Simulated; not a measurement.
# Cs2Sm2Mn2Se6, a composed functional: a self-consistent calculation at fixed positions

Program: an electronic-structure code (development build), plane waves with its own PAW datasets. The cell is a slab in vacuum. It was generated, and needn't be a real material.

## Input

Lengths are in Å, energies in eV and positions fractional. Keys for the starting density, mixing and convergence are left out.

```yaml
crystal:
  lattice:
    - [9.855499, 0.0, 0.0]
    - [-0.01766, -10.894685, 0.0]
    - [0.0, 0.0, 15.219504]
  atoms:
    - { symbol: Cs, position: [0.430814, 0.746697, 0.0659] }
    - { symbol: Cs, position: [0.298048, 0.245024, 0.15447] }
    - { symbol: Sm, position: [0.875394, 0.994875, 0.118354] }
    - { symbol: Sm, position: [0.861042, 0.49318, 0.100716] }
    - { symbol: Mn, position: [0.018045, 0.76362, 0.022432] }
    - { symbol: Mn, position: [0.652205, 0.252842, 0.204699] }
    - { symbol: Se, position: [0.148196, 0.926214, 0.091037] }
    - { symbol: Se, position: [0.580818, 0.444423, 0.132376] }
    - { symbol: Se, position: [0.580454, 0.065307, 0.153576] }
    - { symbol: Se, position: [0.135369, 0.567741, 0.074751] }
    - { symbol: Se, position: [0.793073, 0.737379, 0.073872] }
    - { symbol: Se, position: [0.947674, 0.259567, 0.144995] }
kpoints:
  mp_grid: { grid: [2, 2, 1], shift: [0.5, 0.5, 0.0] }
magnetization:
  spin_polarized: false
scf:
  occupations: { method: gaussian, width: 0.0217 }
  lower_state_search: "off"
hamiltonian:
  pseudopotentials: { kind: paw }
  xc: { exchange: pbe, correlation: none }
basis:
  ecutwfc: 420
```

## Result

- Free energy: -67754.9823 eV per cell, -5646.2485 eV per atom (its zero depends on the PAW datasets)
- Energy extrapolated to zero smearing: -67754.9814 eV per cell
- Valence electrons: 176
- k-points at the start of the run: 2
- Spin: not polarised

Electrons near each atom are the smooth valence density's integral over a sphere (radii in Å: Cs 1.40, Sm 1.40, Mn 1.40, Se 1.40). The spheres may overlap, only waves up to 11 Å⁻¹ are summed, and the values aren't ionic charges.

| Atom | Electrons |
|---|---|
| Cs 1 | 6.65 |
| Cs 2 | 6.65 |
| Sm 3 | 13.61 |
| Sm 4 | 13.67 |
| Mn 5 | 14.23 |
| Mn 6 | 14.12 |
| Se 7 | 14.98 |
| Se 8 | 14.96 |
| Se 9 | 15.00 |
| Se 10 | 14.91 |
| Se 11 | 15.09 |
| Se 12 | 14.96 |

Long-wave Fourier components of the smooth valence density, as its integral over the cell times exp(-iG·r), in electrons:

| h k l | d, Å | Re | Im |
|---|---|---|---|
| 0 0 1 | 15.220 | 126 | -106 |
| 0 1 0 | 10.895 | -1.76 | 1.57 |
| 1 0 0 | 9.855 | 27.5 | 31.7 |
| 0 1 1 | 8.859 | -26.7 | 19.2 |
| 0 1 -1 | 8.859 | 18.3 | 23.2 |
| 1 0 1 | 8.273 | 58.7 | 12.0 |
| 1 0 -1 | 8.273 | 4.38 | 19.3 |
| 0 0 2 | 7.610 | 23.0 | -133 |
| 1 -1 0 | 7.315 | -14.8 | -28.4 |
| 1 1 0 | 7.303 | 15.6 | 21.6 |
| 1 -1 1 | 6.593 | -17.3 | -9.19 |
| 1 -1 -1 | 6.593 | 7.20 | -35.4 |
| 1 1 1 | 6.584 | 15.7 | 1.72 |
| 1 1 -1 | 6.584 | -2.77 | 29.0 |

A later search on this cell and these settings reached a state 1.3 meV per atom lower, so the state above isn't the ground state.
